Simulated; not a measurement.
# Tl2SeSi2, r2SCAN: a self-consistent calculation at fixed positions

Program: an electronic-structure code (development build), plane waves with its own PAW datasets. The cell is a known structure type with other elements put in, at an estimated volume. It was generated, and needn't be a real material.

## Input

Lengths are in Å, energies in eV and positions fractional. Keys for the starting density, mixing and convergence are left out.

```yaml
crystal:
  lattice:
    - [0.0, 4.325124, 0.0]
    - [4.325124, 0.0, 0.0]
    - [2.162562, 2.162562, -5.765359]
  atoms:
    - { symbol: Tl, position: [0.75, 0.25, 0.5] }
    - { symbol: Tl, position: [0.25, 0.75, 0.5] }
    - { symbol: Se, position: [0.0, 0.0, 0.0] }
    - { symbol: Si, position: [0.375, 0.375, 0.25] }
    - { symbol: Si, position: [0.625, 0.625, 0.75] }
kpoints:
  mp_grid: { grid: [5, 5, 3], shift: [0.0, 0.0, 0.0] }
magnetization:
  spin_polarized: false
scf:
  occupations: { method: tetrahedron }
  lower_state_search: "off"
hamiltonian:
  pseudopotentials: { kind: paw }
  xc: r2scan
basis:
  ecutwfc: 500
```

## Result

- Free energy: -29668.5922 eV per cell, -5933.7184 eV per atom (its zero depends on the PAW datasets)
- Valence electrons: 50
- k-points at the start of the run: 24
- Spin: not polarised

Electrons near each atom are the smooth valence density's integral over a sphere (radii in Å: Tl 1.40, Se 1.40, Si 1.40). The spheres may overlap, only waves up to 11 Å⁻¹ are summed, and the values aren't ionic charges.

| Atom | Electrons |
|---|---|
| Tl 1 | 11.61 |
| Tl 2 | 11.61 |
| Se 3 | 14.79 |
| Si 4 | 3.20 |
| Si 5 | 3.20 |

Long-wave Fourier components of the smooth valence density, as its integral over the cell times exp(-iG·r), in electrons:

| h k l | d, Å | Re | Im |
|---|---|---|---|
| 0 0 1 | 5.765 | -7.01 | 0.00 |
| 0 1 0 | 4.050 | 10.1 | 0.00 |
| 0 1 1 | 4.050 | 10.1 | 0.00 |
| 1 0 0 | 4.050 | 10.1 | 0.00 |
| 1 0 1 | 4.050 | 10.1 | 0.00 |
| 1 1 1 | 3.058 | -0.94 | 0.00 |
| 1 -1 0 | 3.058 | -0.94 | 0.00 |
| 0 0 2 | 2.883 | 22.1 | 0.00 |
| 0 1 2 | 2.873 | 11.8 | 0.00 |
| 0 1 -1 | 2.873 | 11.9 | 0.00 |
| 1 0 2 | 2.873 | 11.8 | 0.00 |
| 1 0 -1 | 2.873 | 11.9 | 0.00 |
| 1 1 0 | 2.702 | 22.3 | 0.00 |
| 1 1 2 | 2.702 | 22.3 | 0.00 |

This state isn't known to be the ground state.
